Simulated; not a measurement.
# Cl8Th2, PBE: a self-consistent calculation at fixed positions

Program: an electronic-structure code (development build), plane waves with its own PAW datasets. The cell matches entry 2107082 of the Crystallography Open Database, at 1.007 times its volume per atom.

## Input

Lengths are in Å, energies in eV and positions fractional. Keys for the starting density, mixing and convergence are left out.

```yaml
crystal:
  lattice:
    - [-4.253503, 4.253503, 3.741739]
    - [4.253503, -4.253503, 3.741739]
    - [4.253503, 4.253503, -3.741739]
  atoms:
    - { symbol: Cl, position: [0.3625, 0.7992, 0.5633] }
    - { symbol: Cl, position: [0.7992, 0.7359, 0.4367] }
    - { symbol: Cl, position: [0.7359, 0.7992, 0.9367] }
    - { symbol: Cl, position: [0.7992, 0.3625, 0.0633] }
    - { symbol: Cl, position: [0.6375, 0.2008, 0.4367] }
    - { symbol: Cl, position: [0.2008, 0.6375, 0.9367] }
    - { symbol: Cl, position: [0.2641, 0.2008, 0.0633] }
    - { symbol: Cl, position: [0.2008, 0.2641, 0.5633] }
    - { symbol: Th, position: [0.875, 0.125, 0.75] }
    - { symbol: Th, position: [0.125, 0.875, 0.25] }
kpoints:
  mp_grid: { grid: [3, 3, 3], shift: [0.0, 0.0, 0.0] }
magnetization:
  spin_polarized: false
scf:
  occupations: { method: fermi_dirac }
  lower_state_search: "off"
hamiltonian:
  pseudopotentials: { kind: paw }
  xc: pbe
basis:
  ecutwfc: 420
```

## Result

- Free energy: -35124.9670 eV per cell, -3512.4967 eV per atom (its zero depends on the PAW datasets)
- Energy extrapolated to zero smearing: -35124.9670 eV per cell
- Valence electrons: 80
- k-points at the start of the run: 6
- Spin: not polarised

Electrons near each atom are the smooth valence density's integral over a sphere (radii in Å: Cl 1.28, Th 1.40). The spheres may overlap, only waves up to 11 Å⁻¹ are summed, and the values aren't ionic charges.

| Atom | Electrons |
|---|---|
| Cl 1 | 6.25 |
| Cl 2 | 6.25 |
| Cl 3 | 6.25 |
| Cl 4 | 6.25 |
| Cl 5 | 6.25 |
| Cl 6 | 6.25 |
| Cl 7 | 6.25 |
| Cl 8 | 6.25 |
| Th 9 | 8.45 |
| Th 10 | 8.45 |

Long-wave Fourier components of the smooth valence density, as its integral over the cell times exp(-iG·r), in electrons:

| h k l | d, Å | Re | Im |
|---|---|---|---|
| 0 1 0 | 5.619 | 10.0 | 0.00 |
| 0 1 -1 | 5.619 | -10.0 | 0.00 |
| 1 0 0 | 5.619 | 10.0 | 0.00 |
| 1 0 -1 | 5.619 | 10.0 | 0.00 |
| 1 -1 1 | 4.253 | -18.5 | 0.00 |
| 1 -1 -1 | 4.253 | 18.5 | 0.00 |
| 0 1 1 | 3.391 | -2.88 | 0.00 |
| 0 1 -2 | 3.391 | 2.88 | 0.00 |
| 1 0 1 | 3.391 | 2.88 | 0.00 |
| 1 0 -2 | 3.391 | 2.88 | 0.00 |
| 1 -2 0 | 3.391 | 2.88 | 0.00 |
| 1 -2 1 | 3.391 | 2.88 | 0.00 |
| 2 -1 0 | 3.391 | 2.88 | 0.00 |
| 2 -1 -1 | 3.391 | -2.88 | 0.00 |

This state isn't known to be the ground state.
